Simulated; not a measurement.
# Pd3Ta, a composed functional: a self-consistent calculation at fixed positions

Program: an electronic-structure code (development build), plane waves with its own PAW datasets. The cell is a known structure type with other elements put in, at an estimated volume. It was generated, and needn't be a real material.

## Input

Lengths are in Å, energies in eV and positions fractional. Keys for the starting density, mixing and convergence are left out.

```yaml
crystal:
  lattice:
    - [3.815788, 0.0, 0.0]
    - [0.0, 3.815788, 0.0]
    - [0.0, 0.0, 3.815788]
  atoms:
    - { symbol: Pd, position: [0.0, 0.5, 0.5] }
    - { symbol: Pd, position: [0.5, 0.0, 0.5] }
    - { symbol: Pd, position: [0.5, 0.5, 0.0] }
    - { symbol: Ta, position: [0.0, 0.0, 0.0] }
kpoints:
  mp_grid: { grid: [5, 5, 5], shift: [0.0, 0.0, 0.0] }
magnetization:
  spin_polarized: false
scf:
  occupations: { method: cold, width: 0.0297 }
  lower_state_search: "off"
hamiltonian:
  pseudopotentials: { kind: paw }
  xc: { exchange: { pbe: 0.12, rpw86: 0.88 }, correlation: pbe }
basis:
  ecutwfc: 420
```

## Result

- Free energy: -31032.9953 eV per cell, -7758.2488 eV per atom (its zero depends on the PAW datasets)
- Energy extrapolated to zero smearing: -31032.9942 eV per cell
- Valence electrons: 67
- k-points at the start of the run: 10
- Spin: not polarised

Electrons near each atom are the smooth valence density's integral over a sphere (radii in Å: Pd 1.40, Ta 1.40). The spheres may overlap, only waves up to 11 Å⁻¹ are summed, and the values aren't ionic charges.

| Atom | Electrons |
|---|---|
| Pd 1 | 17.74 |
| Pd 2 | 17.74 |
| Pd 3 | 17.74 |
| Ta 4 | 11.35 |

Long-wave Fourier components of the smooth valence density, as the integral over the cell of the density times exp(-iG·r), in electrons:

| h k l | d, Å | Re | Im |
|---|---|---|---|
| 0 0 1 | 3.816 | -5.36 | 0.00 |
| 0 1 0 | 3.816 | -5.36 | 0.00 |
| 1 0 0 | 3.816 | -5.36 | 0.00 |
| 0 1 1 | 2.698 | -4.93 | 0.00 |
| 0 1 -1 | 2.698 | -4.93 | 0.00 |
| 1 0 1 | 2.698 | -4.93 | 0.00 |
| 1 0 -1 | 2.698 | -4.93 | 0.00 |
| 1 1 0 | 2.698 | -4.93 | 0.00 |
| 1 -1 0 | 2.698 | -4.93 | 0.00 |
| 1 1 1 | 2.203 | 29.4 | 0.00 |
| 1 1 -1 | 2.203 | 29.4 | 0.00 |
| 1 -1 1 | 2.203 | 29.4 | 0.00 |
| 1 -1 -1 | 2.203 | 29.4 | 0.00 |
| 0 0 2 | 1.908 | 23.6 | 0.00 |

This state isn't known to be the ground state.
